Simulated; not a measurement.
# Au2, PBE: a self-consistent calculation at fixed positions

Program: an electronic-structure code (development build), plane waves with its own PAW datasets. The system is an isolated atom, molecule or cluster in a periodic box.

## Input

Lengths are in Å, energies in eV and positions fractional. Keys for the starting density, mixing and convergence are left out.

```yaml
crystal:
  lattice:
    - [7.132258, 0.0, 0.0]
    - [0.0, 8.701423, 0.0]
    - [0.0, 0.0, 8.087642]
  atoms:
    - { symbol: Au, position: [0.453936, 0.142887, 0.080846] }
    - { symbol: Au, position: [0.665925, 0.845085, 0.852937] }
kpoints:
  mp_grid: { grid: [1, 1, 1], shift: [0.0, 0.0, 0.0] }
magnetization:
  spin_polarized: false
scf:
  occupations: { method: fermi_dirac }
  lower_state_search: "off"
hamiltonian:
  pseudopotentials: { kind: paw }
  xc: pbe
basis:
  ecutwfc: 420
```

## Result

- Free energy: -26293.5338 eV per cell, -13146.7669 eV per atom (its zero depends on the PAW datasets)
- Energy extrapolated to zero smearing: -26293.5278 eV per cell
- Valence electrons: 38
- k-points at the start of the run: 1
- Spin: not polarised

Electrons near each atom are the smooth valence density's integral over a sphere (radii in Å: Au 1.40). The spheres may overlap, only waves up to 11 Å⁻¹ are summed, and the values aren't ionic charges.

| Atom | Electrons |
|---|---|
| Au 1 | 17.52 |
| Au 2 | 17.52 |

Long-wave Fourier components of the smooth valence density, as its integral over the cell times exp(-iG·r), in electrons:

| h k l | d, Å | Re | Im |
|---|---|---|---|
| 0 1 0 | 8.701 | 21.2 | 0.80 |
| 0 0 1 | 8.088 | 26.1 | 5.51 |
| 1 0 0 | 7.132 | -25.3 | 10.0 |
| 0 1 1 | 5.924 | -2.43 | -0.61 |
| 0 1 -1 | 5.924 | 31.9 | -5.48 |
| 1 1 0 | 5.516 | -29.6 | 10.4 |
| 1 -1 0 | 5.516 | 0.78 | -0.34 |
| 1 0 1 | 5.349 | -31.7 | 5.40 |
| 1 0 -1 | 5.349 | -5.16 | 3.41 |
| 1 1 1 | 4.557 | -16.7 | 2.20 |
| 1 1 -1 | 4.557 | -23.4 | 14.3 |
| 1 -1 1 | 4.557 | -18.9 | 3.95 |
| 1 -1 -1 | 4.557 | 16.7 | -12.0 |
| 0 2 0 | 4.351 | -8.68 | -0.66 |

This state isn't known to be the ground state.
